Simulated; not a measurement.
# Li2SmAu, PBE: a self-consistent calculation at fixed positions

Program: an electronic-structure code (development build), plane waves with its own PAW datasets. The cell is a known structure type with other elements put in, then strained and with its atoms displaced. It was generated, and needn't be a real material.

## Input

Lengths are in Å, energies in eV and positions fractional. Keys for the starting density, mixing and convergence are left out.

```yaml
crystal:
  lattice:
    - [-0.001201, 3.302598, 3.303332]
    - [3.285305, -0.007386, 3.309517]
    - [3.289493, 3.31297, -0.011573]
  atoms:
    - { symbol: Li, position: [0.276092, 0.219288, 0.282135] }
    - { symbol: Li, position: [0.50368, 0.483843, 0.498893] }
    - { symbol: Sm, position: [0.018123, 0.029542, 0.925562] }
    - { symbol: Au, position: [0.683948, 0.802112, 0.799353] }
kpoints:
  mp_grid: { grid: [5, 5, 5], shift: [0.0, 0.0, 0.5] }
magnetization:
  spin_polarized: false
scf:
  occupations: { method: fermi_dirac }
  lower_state_search: "off"
hamiltonian:
  pseudopotentials: { kind: paw }
  xc: pbe
basis:
  ecutwfc: 420
```

## Result

- Free energy: -21798.8602 eV per cell, -5449.7150 eV per atom (its zero depends on the PAW datasets)
- Energy extrapolated to zero smearing: -21798.4476 eV per cell
- Valence electrons: 41
- k-points at the start of the run: 63
- Spin: not polarised

Electrons near each atom are the smooth valence density's integral over a sphere (radii in Å: Li 1.40, Sm 1.40, Au 1.40). The spheres may overlap, only waves up to 11 Å⁻¹ are summed, and the values aren't ionic charges.

| Atom | Electrons |
|---|---|
| Li 1 | 2.86 |
| Li 2 | 2.88 |
| Sm 3 | 13.97 |
| Au 4 | 18.05 |

Long-wave Fourier components of the smooth valence density, as its integral over the cell times exp(-iG·r), in electrons:

| h k l | d, Å | Re | Im |
|---|---|---|---|
| 0 0 1 | 3.825 | 11.2 | 16.0 |
| 0 1 0 | 3.818 | 13.2 | 8.99 |
| 1 0 0 | 3.809 | 2.34 | 9.56 |
| 1 1 1 | 3.807 | 5.53 | -9.97 |
| 1 1 0 | 3.312 | -3.55 | -3.81 |
| 1 0 1 | 3.311 | -3.56 | 2.60 |
| 0 1 1 | 3.288 | -1.00 | 10.4 |
| 0 1 -1 | 2.348 | 17.1 | -3.45 |
| 2 1 1 | 2.336 | 18.2 | 1.62 |
| 1 0 -1 | 2.335 | 15.2 | 2.24 |
| 1 1 2 | 2.334 | 15.9 | -0.98 |
| 1 -1 0 | 2.332 | 16.0 | 5.65 |
| 1 2 1 | 2.332 | 17.1 | -4.38 |
| 1 1 -1 | 2.000 | -0.18 | 1.30 |

This state isn't known to be the ground state.
